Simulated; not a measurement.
# Y4Ag8, a composed functional: a self-consistent calculation at fixed positions

Program: an electronic-structure code (development build), plane waves with its own PAW datasets. The cell is disordered. It was generated, and needn't be a real material.

## Input

Lengths are in Å, energies in eV and positions fractional. Keys for the starting density, mixing and convergence are left out.

```yaml
crystal:
  lattice:
    - [7.608006, -0.650299, 0.906234]
    - [-1.010484, 6.693342, -1.345051]
    - [-0.40698, 1.245346, 5.252476]
  atoms:
    - { symbol: "Y", position: [0.318452, 0.336109, 0.309845] }
    - { symbol: "Y", position: [0.58538, 0.268742, 0.803553] }
    - { symbol: "Y", position: [0.394759, 0.631296, 0.824441] }
    - { symbol: "Y", position: [0.899485, 0.308009, 0.198538] }
    - { symbol: Ag, position: [0.729336, 0.930497, 0.972016] }
    - { symbol: Ag, position: [0.245789, 0.930885, 0.552529] }
    - { symbol: Ag, position: [0.02738, 0.552071, 0.631208] }
    - { symbol: Ag, position: [0.143113, 0.235392, 0.805277] }
    - { symbol: Ag, position: [0.909441, 0.973889, 0.545509] }
    - { symbol: Ag, position: [0.482517, 0.772336, 0.317127] }
    - { symbol: Ag, position: [0.28224, 0.963984, 0.045144] }
    - { symbol: Ag, position: [0.955179, 0.741287, 0.185143] }
kpoints:
  mp_grid: { grid: [3, 3, 4], shift: [0.5, 0.5, 0.5] }
magnetization:
  spin_polarized: false
scf:
  occupations: { method: fermi_dirac }
  lower_state_search: "off"
hamiltonian:
  pseudopotentials: { kind: paw }
  xc: { exchange: r2scan, correlation: pbesol }
basis:
  ecutwfc: 500
```

## Result

- Free energy: -76362.7872 eV per cell, -6363.5656 eV per atom (its zero depends on the PAW datasets)
- Energy extrapolated to zero smearing: -76362.6463 eV per cell
- Valence electrons: 196
- k-points at the start of the run: 18
- Spin: not polarised

Electrons near each atom are the smooth valence density's integral over a sphere (radii in Å: Y 1.40, Ag 1.40). The spheres may overlap, only waves up to 11 Å⁻¹ are summed, and the values aren't ionic charges.

| Atom | Electrons |
|---|---|
| Y 1 | 8.92 |
| Y 2 | 8.85 |
| Y 3 | 8.96 |
| Y 4 | 8.86 |
| Ag 5 | 18.23 |
| Ag 6 | 18.29 |
| Ag 7 | 18.13 |
| Ag 8 | 18.30 |
| Ag 9 | 18.16 |
| Ag 10 | 18.21 |
| Ag 11 | 18.29 |
| Ag 12 | 18.11 |

Long-wave Fourier components of the smooth valence density, as the integral over the cell of the density times exp(-iG·r), in electrons:

| h k l | d, Å | Re | Im |
|---|---|---|---|
| 1 0 0 | 7.441 | 25.4 | -25.8 |
| 0 1 0 | 6.674 | 36.9 | 25.5 |
| 1 -1 0 | 5.735 | 2.63 | 4.78 |
| 0 0 1 | 5.405 | 0.95 | 5.34 |
| 1 1 0 | 4.444 | -10.6 | -6.37 |
| 1 0 1 | 4.443 | -4.59 | 21.6 |
| 0 1 1 | 4.311 | 33.4 | -10.2 |
| 1 0 -1 | 4.306 | -24.3 | -0.99 |
| 0 1 -1 | 4.098 | -18.0 | -4.67 |
| 1 -1 -1 | 3.972 | 8.69 | 0.15 |
| 1 -1 1 | 3.896 | -2.68 | 5.40 |
| 2 0 0 | 3.721 | 3.54 | 17.9 |
| 2 -1 0 | 3.665 | -19.3 | -9.99 |
| 1 1 1 | 3.528 | -19.7 | 1.87 |

This state isn't known to be the ground state.
